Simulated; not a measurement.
# As4Co4Li4, PBE: a self-consistent calculation at fixed positions

Program: an electronic-structure code (development build), plane waves with its own PAW datasets. The cell is a known structure type with other elements put in, then strained and with its atoms displaced. It was generated, and needn't be a real material.

## Input

Lengths are in Å, energies in eV and positions fractional. Keys for the starting density, mixing and convergence are left out.

```yaml
crystal:
  lattice:
    - [6.860147, 0.002588, -0.297206]
    - [0.001528, 3.953375, -0.075375]
    - [-0.312541, -0.134203, 7.157118]
  atoms:
    - { symbol: As, position: [0.281335, 0.268236, 0.394579] }
    - { symbol: As, position: [0.212949, 0.786478, 0.917947] }
    - { symbol: As, position: [0.762501, 0.295327, 0.10928] }
    - { symbol: As, position: [0.706674, 0.76346, 0.605431] }
    - { symbol: Co, position: [0.054931, 0.241559, 0.721083] }
    - { symbol: Co, position: [0.487386, 0.747642, 0.189942] }
    - { symbol: Co, position: [0.506261, 0.213986, 0.8037] }
    - { symbol: Co, position: [0.004643, 0.713001, 0.315358] }
    - { symbol: Li, position: [0.158798, 0.242628, 0.049343] }
    - { symbol: Li, position: [0.337931, 0.76462, 0.593225] }
    - { symbol: Li, position: [0.656602, 0.249233, 0.428516] }
    - { symbol: Li, position: [0.829267, 0.795374, 0.916971] }
kpoints:
  mp_grid: { grid: [3, 5, 3], shift: [0.5, 0.5, 0.5] }
magnetization:
  spin_polarized: false
scf:
  occupations: { method: fermi_dirac }
  lower_state_search: "off"
hamiltonian:
  pseudopotentials: { kind: paw }
  xc: pbe
basis:
  ecutwfc: 420
```

## Result

- Free energy: -40744.6498 eV per cell, -3395.3875 eV per atom (its zero depends on the PAW datasets)
- Energy extrapolated to zero smearing: -40744.4102 eV per cell
- Valence electrons: 140
- k-points at the start of the run: 23
- Spin: not polarised

Electrons near each atom are the smooth valence density's integral over a sphere (radii in Å: As 1.40, Co 1.39, Li 1.40). The spheres may overlap, only waves up to 11 Å⁻¹ are summed, and the values aren't ionic charges.

| Atom | Electrons |
|---|---|
| As 1 | 13.92 |
| As 2 | 14.10 |
| As 3 | 13.95 |
| As 4 | 13.95 |
| Co 5 | 16.15 |
| Co 6 | 16.09 |
| Co 7 | 16.10 |
| Co 8 | 16.06 |
| Li 9 | 3.49 |
| Li 10 | 3.15 |
| Li 11 | 3.17 |
| Li 12 | 3.12 |

Long-wave Fourier components of the smooth valence density, as its integral over the cell times exp(-iG·r), in electrons:

| h k l | d, Å | Re | Im |
|---|---|---|---|
| 0 0 1 | 7.133 | 3.06 | 0.20 |
| 1 0 0 | 6.841 | -3.18 | -6.33 |
| 1 0 -1 | 5.166 | -8.80 | -0.33 |
| 1 0 1 | 4.736 | -4.37 | 0.05 |
| 0 1 0 | 3.951 | 0.42 | 0.10 |
| 0 0 2 | 3.567 | -24.3 | 3.24 |
| 0 1 -1 | 3.513 | -18.6 | -12.8 |
| 1 -1 0 | 3.424 | -1.79 | -3.93 |
| 2 0 0 | 3.420 | 6.76 | -13.2 |
| 1 1 0 | 3.419 | -7.59 | -2.27 |
| 0 1 1 | 3.402 | 23.5 | 10.3 |
| 1 0 -2 | 3.281 | -31.8 | -7.01 |
| 2 0 -1 | 3.194 | -16.1 | 0.23 |
| 1 1 -1 | 3.179 | 27.7 | -1.13 |

This state isn't known to be the ground state.
